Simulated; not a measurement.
# GdSe, PBE: a self-consistent calculation at fixed positions

Program: an electronic-structure code (development build), plane waves with its own PAW datasets. The cell is a known structure type with other elements put in, then strained and with its atoms displaced. It was generated, and needn't be a real material.

## Input

Lengths are in Å, energies in eV and positions fractional. Keys for the starting density, mixing and convergence are left out.

```yaml
crystal:
  lattice:
    - [0.084427, 2.852094, 2.728317]
    - [2.892456, -0.002668, 2.815412]
    - [2.904378, 2.95111, -0.01459]
  atoms:
    - { symbol: Gd, position: [0.959535, 0.011348, 0.954875] }
    - { symbol: Se, position: [0.515223, 0.543237, 0.486052] }
kpoints:
  mp_grid: { grid: [6, 5, 5], shift: [0.0, 0.0, 0.0] }
magnetization:
  spin_polarized: true
scf:
  occupations: { method: fermi_dirac }
hamiltonian:
  pseudopotentials: { kind: paw }
  xc: pbe
basis:
  ecutwfc: 420
```

## Result

- Free energy: -14804.2941 eV per cell, -7402.1470 eV per atom (its zero depends on the PAW datasets)
- Energy extrapolated to zero smearing: -14804.2593 eV per cell
- Valence electrons: 34
- k-points at the start of the run: 76
- Spin: collinear
- Total spin moment of the cell: about 6.9 μB

Electrons near each atom are the smooth valence density's integral over a sphere (radii in Å: Gd 1.40, Se 1.40). The spheres may overlap, only waves up to 11 Å⁻¹ are summed, and the values aren't ionic charges. The spin moments are the program's own, from other spheres that don't overlap.

| Atom | Electrons | Spin moment, μB |
|---|---|---|
| Gd 1 | 15.96 | 6.74 |
| Se 2 | 15.35 | -0.03 |

Long-wave Fourier components of the smooth valence density, as its integral over the cell times exp(-iG·r), in electrons:

| h k l | d, Å | Re | Im |
|---|---|---|---|
| 0 0 1 | 3.330 | -0.70 | 2.17 |
| 0 1 0 | 3.316 | 0.10 | 2.33 |
| 1 1 1 | 3.309 | -1.04 | 8.34 |
| 1 0 0 | 3.181 | -0.67 | 3.86 |
| 1 0 1 | 2.900 | 19.4 | 5.13 |
| 0 1 1 | 2.854 | 20.1 | 0.18 |
| 1 1 0 | 2.777 | 19.2 | -1.95 |
| 1 1 2 | 2.070 | 13.0 | 3.14 |
| 0 1 -1 | 2.043 | 13.7 | -5.14 |
| 1 2 1 | 2.018 | 12.8 | -1.59 |
| 1 -1 0 | 2.001 | 13.9 | 3.45 |
| 2 1 1 | 1.970 | 11.9 | 1.38 |
| 1 0 -1 | 1.964 | 13.8 | -1.58 |
| 1 0 2 | 1.770 | -3.15 | 3.33 |

This state isn't known to be the ground state.
